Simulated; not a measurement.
# Si2As4Se8Br2, r2SCAN: a self-consistent calculation at fixed positions

Program: an electronic-structure code (development build), plane waves with its own PAW datasets. The cell is a known structure type with other elements put in, at an estimated volume. It was generated, and needn't be a real material.

## Input

Lengths are in Å, energies in eV and positions fractional. Keys for the starting density, mixing and convergence are left out.

```yaml
crystal:
  lattice:
    - [0.0, 3.814268, 0.0]
    - [9.898796, -1.907134, 0.0]
    - [-4.532173, 1.907134, -10.033925]
  atoms:
    - { symbol: Si, position: [0.33726, 0.11451, 0.43999] }
    - { symbol: Si, position: [0.66274, 0.88549, 0.56001] }
    - { symbol: As, position: [0.04708, 0.31675, 0.22259] }
    - { symbol: As, position: [0.95292, 0.68325, 0.77741] }
    - { symbol: As, position: [0.29768, 0.68734, 0.09198] }
    - { symbol: As, position: [0.70232, 0.31266, 0.90802] }
    - { symbol: Se, position: [0.21209, 0.07956, 0.65538] }
    - { symbol: Se, position: [0.78791, 0.92044, 0.34462] }
    - { symbol: Se, position: [0.67978, 0.50055, 0.14099] }
    - { symbol: Se, position: [0.32022, 0.49945, 0.85901] }
    - { symbol: Se, position: [0.46155, 0.1378, 0.2147] }
    - { symbol: Se, position: [0.53845, 0.8622, 0.7853] }
    - { symbol: Se, position: [0.0972, 0.17155, 0.97715] }
    - { symbol: Se, position: [0.9028, 0.82845, 0.02285] }
    - { symbol: Br, position: [0.89565, 0.3259, 0.5346] }
    - { symbol: Br, position: [0.10435, 0.6741, 0.4654] }
kpoints:
  mp_grid: { grid: [5, 2, 2], shift: [0.5, 0.0, 0.0] }
magnetization:
  spin_polarized: false
scf:
  occupations: { method: fermi_dirac }
  lower_state_search: "off"
hamiltonian:
  pseudopotentials: { kind: paw }
  xc: r2scan
basis:
  ecutwfc: 500
```

## Result

- Free energy: -70149.2592 eV per cell, -4384.3287 eV per atom (its zero depends on the PAW datasets)
- Energy extrapolated to zero smearing: -70149.1626 eV per cell
- Valence electrons: 210
- k-points at the start of the run: 12
- Spin: not polarised

Electrons near each atom are the smooth valence density's integral over a sphere (radii in Å: Si 1.40, As 1.40, Se 1.40, Br 1.40). The spheres may overlap, only waves up to 11 Å⁻¹ are summed, and the values aren't ionic charges.

| Atom | Electrons |
|---|---|
| Si 1 | 3.05 |
| Si 2 | 3.05 |
| As 3 | 13.79 |
| As 4 | 13.79 |
| As 5 | 13.77 |
| As 6 | 13.77 |
| Se 7 | 15.03 |
| Se 8 | 15.03 |
| Se 9 | 14.96 |
| Se 10 | 14.96 |
| Se 11 | 14.97 |
| Se 12 | 14.97 |
| Se 13 | 14.97 |
| Se 14 | 14.97 |
| Br 15 | 6.06 |
| Br 16 | 6.06 |

Long-wave Fourier components of the smooth valence density, as its integral over the cell times exp(-iG·r), in electrons:

| h k l | d, Å | Re | Im |
|---|---|---|---|
| 0 0 1 | 10.034 | 49.0 | 0.00 |
| 0 1 0 | 9.021 | 7.25 | 0.00 |
| 0 1 -1 | 8.729 | -8.75 | 0.00 |
| 0 1 1 | 5.651 | -39.1 | 0.00 |
| 0 1 -2 | 5.437 | -0.58 | 0.00 |
| 0 0 2 | 5.017 | -14.9 | 0.00 |
| 0 2 -1 | 4.945 | -20.4 | 0.00 |
| 0 2 0 | 4.511 | -16.2 | 0.00 |
| 0 2 -2 | 4.364 | 12.5 | 0.00 |
| 0 1 2 | 3.774 | -4.83 | 0.00 |
| 1 0 0 | 3.726 | 11.1 | 0.00 |
| 1 -1 1 | 3.726 | 11.1 | 0.00 |
| 0 1 -3 | 3.666 | -15.3 | 0.00 |
| 1 0 1 | 3.614 | 11.2 | 0.00 |

This state isn't known to be the ground state.
